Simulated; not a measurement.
# CoO3Ca2, PBE: a self-consistent calculation at fixed positions

Program: an electronic-structure code (development build), plane waves with its own PAW datasets. The cell is strained, with displaced atoms. It was generated, and needn't be a real material.

## Input

Lengths are in Å, energies in eV and positions fractional. Keys for the starting density, mixing and convergence are left out.

```yaml
crystal:
  lattice:
    - [2.309313, 2.262183, -0.049883]
    - [2.319371, -2.27285, -0.027453]
    - [1.641923, 0.049434, -10.551841]
  atoms:
    - { symbol: Co, position: [0.741668, 0.650001, 0.498081] }
    - { symbol: O, position: [0.117651, 0.18344, 0.513261] }
    - { symbol: O, position: [0.842264, 0.80148, 0.336193] }
    - { symbol: Ca, position: [0.306116, 0.355625, 0.276898] }
    - { symbol: Ca, position: [0.174125, 0.19906, 0.733009] }
    - { symbol: O, position: [0.753675, 0.703494, 0.672132] }
kpoints:
  mp_grid: { grid: [6, 6, 2], shift: [0.5, 0.5, 0.5] }
magnetization:
  spin_polarized: false
scf:
  occupations: { method: fermi_dirac }
  lower_state_search: "off"
hamiltonian:
  pseudopotentials: { kind: paw }
  xc: pbe
basis:
  ecutwfc: 420
```

## Result

- Free energy: -10464.1818 eV per cell, -1744.0303 eV per atom (its zero depends on the PAW datasets)
- Energy extrapolated to zero smearing: -10464.1038 eV per cell
- Valence electrons: 55
- k-points at the start of the run: 36
- Spin: not polarised

Electrons near each atom are the smooth valence density's integral over a sphere (radii in Å: Co 1.39, O 0.95, Ca 1.40). The spheres may overlap, only waves up to 11 Å⁻¹ are summed, and the values aren't ionic charges.

| Atom | Electrons |
|---|---|
| Co 1 | 17.38 |
| O 2 | 5.55 |
| O 3 | 5.77 |
| Ca 4 | 8.65 |
| Ca 5 | 8.65 |
| O 6 | 5.68 |

Long-wave Fourier components of the smooth valence density, as its integral over the cell times exp(-iG·r), in electrons:

| h k l | d, Å | Re | Im |
|---|---|---|---|
| 0 0 1 | 10.523 | -30.8 | 0.55 |
| 0 0 2 | 5.261 | -0.28 | 0.64 |
| 0 0 3 | 3.507 | -2.77 | -0.62 |
| 0 1 0 | 3.226 | -7.42 | 4.87 |
| 1 0 0 | 3.206 | 6.16 | 7.54 |
| 0 1 1 | 3.187 | 7.32 | -5.96 |
| 1 0 1 | 3.182 | -4.70 | -9.53 |
| 0 1 -1 | 2.991 | 4.55 | -11.9 |
| 1 0 -1 | 2.964 | -3.32 | -14.6 |
| 1 0 2 | 2.907 | 0.97 | 15.0 |
| 0 1 2 | 2.900 | -4.69 | 11.1 |
| 0 0 4 | 2.631 | 20.3 | -1.43 |
| 0 1 -2 | 2.621 | -3.11 | 9.75 |
| 1 0 -2 | 2.596 | 0.35 | 13.3 |

This state isn't known to be the ground state.
